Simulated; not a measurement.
# Cs3F6Si, a composed functional: a self-consistent calculation at fixed positions

Program: an electronic-structure code (development build), plane waves with its own PAW datasets. The cell is a known structure type with other elements put in, at an estimated volume. It was generated, and needn't be a real material.

## Input

Lengths are in Å, energies in eV and positions fractional. Keys for the starting density, mixing and convergence are left out.

```yaml
crystal:
  lattice:
    - [0.0, 4.869124, 4.869124]
    - [4.869124, 0.0, 4.869124]
    - [4.869124, 4.869124, 0.0]
  atoms:
    - { symbol: Cs, position: [0.25, 0.25, 0.25] }
    - { symbol: Cs, position: [0.75, 0.75, 0.75] }
    - { symbol: Cs, position: [0.5, 0.5, 0.5] }
    - { symbol: F, position: [0.8, 0.2, 0.2] }
    - { symbol: F, position: [0.2, 0.8, 0.2] }
    - { symbol: F, position: [0.2, 0.8, 0.8] }
    - { symbol: F, position: [0.8, 0.2, 0.8] }
    - { symbol: F, position: [0.2, 0.2, 0.8] }
    - { symbol: F, position: [0.8, 0.8, 0.2] }
    - { symbol: Si, position: [0.0, 0.0, 0.0] }
kpoints:
  mp_grid: { grid: [3, 3, 3], shift: [0.0, 0.0, 0.0] }
magnetization:
  spin_polarized: false
scf:
  occupations: { method: fermi_dirac }
  lower_state_search: "off"
hamiltonian:
  pseudopotentials: { kind: paw }
  xc: { exchange: r2scan, correlation: pbesol }
basis:
  ecutwfc: 500
```

## Result

- Free energy: -22606.9886 eV per cell, -2260.6989 eV per atom (its zero depends on the PAW datasets)
- Energy extrapolated to zero smearing: -22606.9272 eV per cell
- Valence electrons: 73
- k-points at the start of the run: 4
- Spin: not polarised

Electrons near each atom are the smooth valence density's integral over a sphere (radii in Å: Cs 1.40, F 0.96, Si 1.40). The spheres may overlap, only waves up to 11 Å⁻¹ are summed, and the values aren't ionic charges.

| Atom | Electrons |
|---|---|
| Cs 1 | 6.67 |
| Cs 2 | 6.67 |
| Cs 3 | 6.71 |
| F 4 | 6.73 |
| F 5 | 6.73 |
| F 6 | 6.73 |
| F 7 | 6.73 |
| F 8 | 6.73 |
| F 9 | 6.73 |
| Si 10 | 3.89 |

Long-wave Fourier components of the smooth valence density, as its integral over the cell times exp(-iG·r), in electrons:

| h k l | d, Å | Re | Im |
|---|---|---|---|
| 0 0 1 | 5.622 | 8.55 | 0.00 |
| 0 1 0 | 5.622 | 8.55 | 0.00 |
| 1 0 0 | 5.622 | 8.55 | 0.00 |
| 1 1 1 | 5.622 | 8.55 | 0.00 |
| 0 1 1 | 4.869 | 12.1 | 0.00 |
| 1 0 1 | 4.869 | 12.1 | 0.00 |
| 1 1 0 | 4.869 | 12.1 | 0.00 |
| 0 1 -1 | 3.443 | 5.27 | 0.00 |
| 1 0 -1 | 3.443 | 5.27 | 0.00 |
| 1 1 2 | 3.443 | 5.27 | 0.00 |
| 1 -1 0 | 3.443 | 5.27 | 0.00 |
| 1 2 1 | 3.443 | 5.27 | 0.00 |
| 2 1 1 | 3.443 | 5.27 | 0.00 |
| 0 1 2 | 2.936 | -4.23 | 0.00 |

This state isn't known to be the ground state.
